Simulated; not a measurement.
# W8Zr4, PBE: a self-consistent calculation at fixed positions

Program: an electronic-structure code (development build), plane waves with its own PAW datasets. The cell is strained, with displaced atoms. It was generated, and needn't be a real material.

## Input

Lengths are in Å, energies in eV and positions fractional. Keys for the starting density, mixing and convergence are left out.

```yaml
crystal:
  lattice:
    - [-3.916492, 0.006256, 3.885127]
    - [3.902141, -0.003234, 3.870776]
    - [-0.00949, 7.811543, 0.003022]
  atoms:
    - { symbol: W, position: [0.986199, 0.259723, 0.62293] }
    - { symbol: W, position: [0.512429, 0.764877, 0.128473] }
    - { symbol: W, position: [0.249668, 0.496422, 0.870408] }
    - { symbol: W, position: [0.754073, 0.004096, 0.376555] }
    - { symbol: W, position: [0.242749, 0.009728, 0.37489] }
    - { symbol: W, position: [0.751607, 0.495948, 0.881158] }
    - { symbol: W, position: [0.010064, 0.750356, 0.633814] }
    - { symbol: W, position: [0.501176, 0.261496, 0.114342] }
    - { symbol: Zr, position: [0.004622, 0.984161, 0.999512] }
    - { symbol: Zr, position: [0.506951, 0.506567, 0.49449] }
    - { symbol: Zr, position: [0.994839, 0.504839, 0.255188] }
    - { symbol: Zr, position: [0.491147, 0.988232, 0.754272] }
kpoints:
  mp_grid: { grid: [3, 4, 3], shift: [0.5, 0.5, 0.5] }
magnetization:
  spin_polarized: false
scf:
  occupations: { method: fermi_dirac }
  lower_state_search: "off"
hamiltonian:
  pseudopotentials: { kind: paw }
  xc: pbe
basis:
  ecutwfc: 420
```

## Result

- Free energy: -99814.9365 eV per cell, -8317.9114 eV per atom (its zero depends on the PAW datasets)
- Energy extrapolated to zero smearing: -99814.8197 eV per cell
- Valence electrons: 160
- k-points at the start of the run: 18
- Spin: not polarised

Electrons near each atom are the smooth valence density's integral over a sphere (radii in Å: W 1.40, Zr 1.40). The spheres may overlap, only waves up to 11 Å⁻¹ are summed, and the values aren't ionic charges.

| Atom | Electrons |
|---|---|
| W 1 | 12.51 |
| W 2 | 12.48 |
| W 3 | 12.51 |
| W 4 | 12.49 |
| W 5 | 12.44 |
| W 6 | 12.53 |
| W 7 | 12.50 |
| W 8 | 12.51 |
| Zr 9 | 9.90 |
| Zr 10 | 9.88 |
| Zr 11 | 9.89 |
| Zr 12 | 9.89 |

Long-wave Fourier components of the smooth valence density, as its integral over the cell times exp(-iG·r), in electrons:

| h k l | d, Å | Re | Im |
|---|---|---|---|
| 0 0 1 | 7.811 | 0.72 | 0.44 |
| 1 0 0 | 5.516 | 0.94 | 1.17 |
| 0 1 0 | 5.496 | -0.51 | 0.80 |
| 1 0 1 | 4.511 | -11.4 | 12.2 |
| 1 0 -1 | 4.501 | -14.8 | -11.8 |
| 0 1 -1 | 4.497 | -10.8 | 13.0 |
| 0 1 1 | 4.493 | -11.8 | -11.8 |
| 1 -1 0 | 3.909 | -0.69 | -1.35 |
| 0 0 2 | 3.906 | 0.42 | 1.60 |
| 1 1 0 | 3.878 | 0.27 | -1.03 |
| 1 -1 1 | 3.499 | 0.86 | -4.79 |
| 1 -1 -1 | 3.493 | 0.80 | 0.28 |
| 1 1 1 | 3.474 | -1.74 | 2.36 |
| 1 1 -1 | 3.472 | -0.75 | 0.88 |

This state isn't known to be the ground state.
